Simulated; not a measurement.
# Te8Tm2Ga2, r2SCAN: a self-consistent calculation at fixed positions

Program: an electronic-structure code (development build), plane waves with its own PAW datasets. The cell is a known structure type with other elements put in, then strained and with its atoms displaced. It was generated, and needn't be a real material.

## Input

Lengths are in Å, energies in eV and positions fractional. Keys for the starting density, mixing and convergence are left out.

```yaml
crystal:
  lattice:
    - [6.467714, 0.171752, 0.109071]
    - [-3.085116, 5.738324, -0.154212]
    - [0.152105, -0.160509, 9.142018]
  atoms:
    - { symbol: Te, position: [0.408017, 0.697061, 0.999515] }
    - { symbol: Te, position: [0.680242, 0.340567, 0.016944] }
    - { symbol: Tm, position: [0.984414, 0.981132, 0.98431] }
    - { symbol: Te, position: [0.531358, 0.020873, 0.282058] }
    - { symbol: Te, position: [0.5091, 0.504445, 0.281484] }
    - { symbol: Te, position: [0.014818, 0.475127, 0.28428] }
    - { symbol: Te, position: [0.990575, 0.51477, 0.709777] }
    - { symbol: Te, position: [0.497626, 0.484361, 0.733504] }
    - { symbol: Te, position: [0.502338, 0.979182, 0.70579] }
    - { symbol: Ga, position: [0.347978, 0.674939, 0.515467] }
    - { symbol: Ga, position: [0.631253, 0.309408, 0.509329] }
    - { symbol: Tm, position: [0.995591, 0.013665, 0.491051] }
kpoints:
  mp_grid: { grid: [3, 3, 2], shift: [0.5, 0.5, 0.5] }
magnetization:
  spin_polarized: false
scf:
  occupations: { method: fermi_dirac }
  lower_state_search: standard
hamiltonian:
  pseudopotentials: { kind: paw }
  xc: r2scan
basis:
  ecutwfc: 500
```

## Result

- Free energy: -89381.3364 eV per cell, -7448.4447 eV per atom (its zero depends on the PAW datasets)
- Energy extrapolated to zero smearing: -89380.9245 eV per cell
- Valence electrons: 200
- k-points at the start of the run: 9
- Spin: not polarised

Electrons near each atom are the smooth valence density's integral over a sphere (radii in Å: Te 1.40, Tm 1.40, Ga 1.40). The spheres may overlap, only waves up to 11 Å⁻¹ are summed, and the values aren't ionic charges.

| Atom | Electrons |
|---|---|
| Te 1 | 14.09 |
| Te 2 | 14.08 |
| Tm 3 | 20.68 |
| Te 4 | 14.14 |
| Te 5 | 14.10 |
| Te 6 | 14.05 |
| Te 7 | 14.10 |
| Te 8 | 14.16 |
| Te 9 | 14.23 |
| Ga 10 | 12.24 |
| Ga 11 | 12.20 |
| Tm 12 | 20.72 |

Long-wave Fourier components of the smooth valence density, as its integral over the cell times exp(-iG·r), in electrons:

| h k l | d, Å | Re | Im |
|---|---|---|---|
| 0 0 1 | 9.134 | -13.4 | 1.13 |
| 0 1 0 | 5.815 | -8.29 | -0.20 |
| 1 0 0 | 5.778 | -18.5 | 9.48 |
| 1 -1 0 | 5.524 | -7.25 | 6.03 |
| 0 1 -1 | 4.987 | 8.16 | 5.44 |
| 1 0 1 | 4.912 | 4.26 | 6.16 |
| 1 0 -1 | 4.854 | -1.24 | 6.15 |
| 1 -1 1 | 4.828 | 11.4 | -0.34 |
| 0 1 1 | 4.827 | -5.00 | 6.30 |
| 1 -1 -1 | 4.631 | 4.71 | -2.46 |
| 0 0 2 | 4.567 | 15.9 | -0.35 |
| 0 1 -2 | 3.656 | 36.9 | -2.27 |
| 1 0 2 | 3.606 | 29.0 | 10.1 |
| 1 -1 2 | 3.604 | 31.3 | 13.3 |

This state isn't known to be the ground state.
